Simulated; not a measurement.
# HgOS, PBE: a self-consistent calculation at fixed positions

Program: an electronic-structure code (development build), plane waves with its own PAW datasets. The system is an isolated atom, molecule or cluster in a periodic box.

## Input

Lengths are in Å, energies in eV and positions fractional. Keys for the starting density, mixing and convergence are left out.

```yaml
crystal:
  lattice:
    - [11.780385, 0.0, 0.0]
    - [0.0, 11.780385, 0.0]
    - [0.0, 0.0, 11.780385]
  atoms:
    - { symbol: Hg, position: [0.5, 0.5, 0.5] }
    - { symbol: O, position: [0.614913111, 0.5, 0.579718732] }
    - { symbol: S, position: [0.3489413, 0.5, 0.604794031] }
kpoints:
  mp_grid: { grid: [1, 1, 1], shift: [0.0, 0.0, 0.0] }
magnetization:
  spin_polarized: false
scf:
  occupations: { method: fermi_dirac }
  lower_state_search: "off"
hamiltonian:
  pseudopotentials: { kind: paw }
  xc: pbe
basis:
  ecutwfc: 420
```

## Result

- Free energy: -15274.7673 eV per cell, -5091.5891 eV per atom (its zero depends on the PAW datasets)
- Energy extrapolated to zero smearing: -15274.6983 eV per cell
- Valence electrons: 32
- k-points at the start of the run: 1
- Spin: not polarised

Electrons near each atom are the smooth valence density's integral over a sphere (radii in Å: Hg 1.40, O 0.95, S 1.32). The spheres may overlap, only waves up to 11 Å⁻¹ are summed, and the values aren't ionic charges.

| Atom | Electrons |
|---|---|
| Hg 1 | 19.47 |
| O 2 | 5.76 |
| S 3 | 5.20 |

Long-wave Fourier components of the smooth valence density, as its integral over the cell times exp(-iG·r), in electrons:

| h k l | d, Å | Re | Im |
|---|---|---|---|
| 0 0 1 | 11.780 | -28.9 | 6.49 |
| 0 1 0 | 11.780 | -30.8 | 0.00 |
| 1 0 0 | 11.780 | -26.9 | -0.69 |
| 0 1 1 | 8.330 | 27.9 | -6.19 |
| 0 1 -1 | 8.330 | 27.9 | 6.19 |
| 1 0 1 | 8.330 | 25.5 | -4.05 |
| 1 0 -1 | 8.330 | 24.0 | 4.24 |
| 1 1 0 | 8.330 | 26.0 | 0.50 |
| 1 -1 0 | 8.330 | 26.0 | 0.50 |
| 1 1 1 | 6.801 | -24.6 | 4.00 |
| 1 1 -1 | 6.801 | -23.3 | -3.94 |
| 1 -1 1 | 6.801 | -24.6 | 4.00 |
| 1 -1 -1 | 6.801 | -23.3 | -3.94 |
| 0 0 2 | 5.890 | 21.5 | -9.49 |

This state isn't known to be the ground state.
